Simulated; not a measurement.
# Lu4Zn4, PBE: a self-consistent calculation at fixed positions

Program: an electronic-structure code (development build), plane waves with its own PAW datasets. The cell is strained, with displaced atoms. It was generated, and needn't be a real material.

## Input

Lengths are in Å, energies in eV and positions fractional. Keys for the starting density, mixing and convergence are left out.

```yaml
crystal:
  lattice:
    - [7.007668, 3.522814, 0.025866]
    - [0.019224, 7.007179, -0.011302]
    - [0.015759, -0.005651, 3.482673]
  atoms:
    - { symbol: Lu, position: [0.062606, 0.00064, 0.017007] }
    - { symbol: Lu, position: [0.93294, 0.547884, 0.957993] }
    - { symbol: Lu, position: [0.472464, 0.237309, 0.048677] }
    - { symbol: Lu, position: [0.489514, 0.7401, 0.957147] }
    - { symbol: Zn, position: [0.254585, 0.073982, 0.543007] }
    - { symbol: Zn, position: [0.193485, 0.656201, 0.486071] }
    - { symbol: Zn, position: [0.726025, 0.41169, 0.56512] }
    - { symbol: Zn, position: [0.734617, 0.839993, 0.557047] }
kpoints:
  mp_grid: { grid: [3, 3, 5], shift: [0.0, 0.5, 0.5] }
magnetization:
  spin_polarized: false
scf:
  occupations: { method: fermi_dirac }
  lower_state_search: "off"
hamiltonian:
  pseudopotentials: { kind: paw }
  xc: pbe
basis:
  ecutwfc: 420
```

## Result

- Free energy: -72205.2310 eV per cell, -9025.6539 eV per atom (its zero depends on the PAW datasets)
- Energy extrapolated to zero smearing: -72205.1440 eV per cell
- Valence electrons: 148
- k-points at the start of the run: 23
- Spin: not polarised

Electrons near each atom are the smooth valence density's integral over a sphere (radii in Å: Lu 1.40, Zn 1.40). The spheres may overlap, only waves up to 11 Å⁻¹ are summed, and the values aren't ionic charges.

| Atom | Electrons |
|---|---|
| Lu 1 | 23.06 |
| Lu 2 | 23.05 |
| Lu 3 | 22.76 |
| Lu 4 | 23.10 |
| Zn 5 | 11.61 |
| Zn 6 | 11.32 |
| Zn 7 | 11.37 |
| Zn 8 | 11.47 |

Long-wave Fourier components of the smooth valence density, as its integral over the cell times exp(-iG·r), in electrons:

| h k l | d, Å | Re | Im |
|---|---|---|---|
| 1 0 0 | 6.998 | -2.55 | -4.37 |
| 1 1 0 | 6.279 | -5.80 | -16.2 |
| 0 1 0 | 6.252 | 1.67 | 14.3 |
| 2 1 0 | 3.893 | 5.01 | -22.1 |
| 1 -1 0 | 3.873 | 3.71 | -29.7 |
| 1 2 0 | 3.503 | 38.1 | -7.90 |
| 2 0 0 | 3.499 | 27.6 | -0.49 |
| 0 0 1 | 3.483 | 37.2 | 10.8 |
| 2 2 0 | 3.140 | -6.74 | -21.4 |
| 1 0 1 | 3.129 | -10.7 | -1.42 |
| 0 2 0 | 3.126 | -0.65 | -14.4 |
| 1 0 -1 | 3.107 | 5.45 | -5.02 |
| 0 1 -1 | 3.051 | 11.6 | 4.88 |
| 1 1 1 | 3.047 | 11.5 | -12.9 |

This state isn't known to be the ground state.
